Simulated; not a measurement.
# SrSe, r2SCAN: a self-consistent calculation at fixed positions

Program: an electronic-structure code (development build), plane waves with its own PAW datasets. The cell is a known structure type with other elements put in, at an estimated volume. It was generated, and needn't be a real material.

## Input

Lengths are in Å, energies in eV and positions fractional. Keys for the starting density, mixing and convergence are left out.

```yaml
crystal:
  lattice:
    - [0.0, 2.948174, 2.948174]
    - [2.948174, 0.0, 2.948174]
    - [2.948174, 2.948174, 0.0]
  atoms:
    - { symbol: Sr, position: [0.0, 0.0, 0.0] }
    - { symbol: Se, position: [0.5, 0.5, 0.5] }
kpoints:
  mp_grid: { grid: [5, 5, 5], shift: [0.0, 0.0, 0.0] }
magnetization:
  spin_polarized: false
scf:
  occupations: { method: fermi_dirac }
  lower_state_search: "off"
hamiltonian:
  pseudopotentials: { kind: paw }
  xc: r2scan
basis:
  ecutwfc: 500
```

## Result

- Free energy: -9037.6528 eV per cell, -4518.8264 eV per atom (its zero depends on the PAW datasets)
- Energy extrapolated to zero smearing: -9037.6528 eV per cell
- Valence electrons: 26
- k-points at the start of the run: 10
- Spin: not polarised

Electrons near each atom are the smooth valence density's integral over a sphere (radii in Å: Sr 1.40, Se 1.40). The spheres may overlap, only waves up to 11 Å⁻¹ are summed, and the values aren't ionic charges.

| Atom | Electrons |
|---|---|
| Sr 1 | 8.17 |
| Se 2 | 15.27 |

Long-wave Fourier components of the smooth valence density, as its integral over the cell times exp(-iG·r), in electrons:

| h k l | d, Å | Re | Im |
|---|---|---|---|
| 0 0 1 | 3.404 | -6.55 | 0.00 |
| 0 1 0 | 3.404 | -6.55 | 0.00 |
| 1 0 0 | 3.404 | -6.55 | 0.00 |
| 1 1 1 | 3.404 | -6.55 | 0.00 |
| 0 1 1 | 2.948 | 15.4 | 0.00 |
| 1 0 1 | 2.948 | 15.4 | 0.00 |
| 1 1 0 | 2.948 | 15.4 | 0.00 |
| 0 1 -1 | 2.085 | 10.6 | 0.00 |
| 1 0 -1 | 2.085 | 10.6 | 0.00 |
| 1 1 2 | 2.085 | 10.6 | 0.00 |
| 1 2 1 | 2.085 | 10.6 | 0.00 |
| 1 -1 0 | 2.085 | 10.6 | 0.00 |
| 2 1 1 | 2.085 | 10.6 | 0.00 |
| 0 1 2 | 1.778 | -5.13 | 0.00 |

This state isn't known to be the ground state.
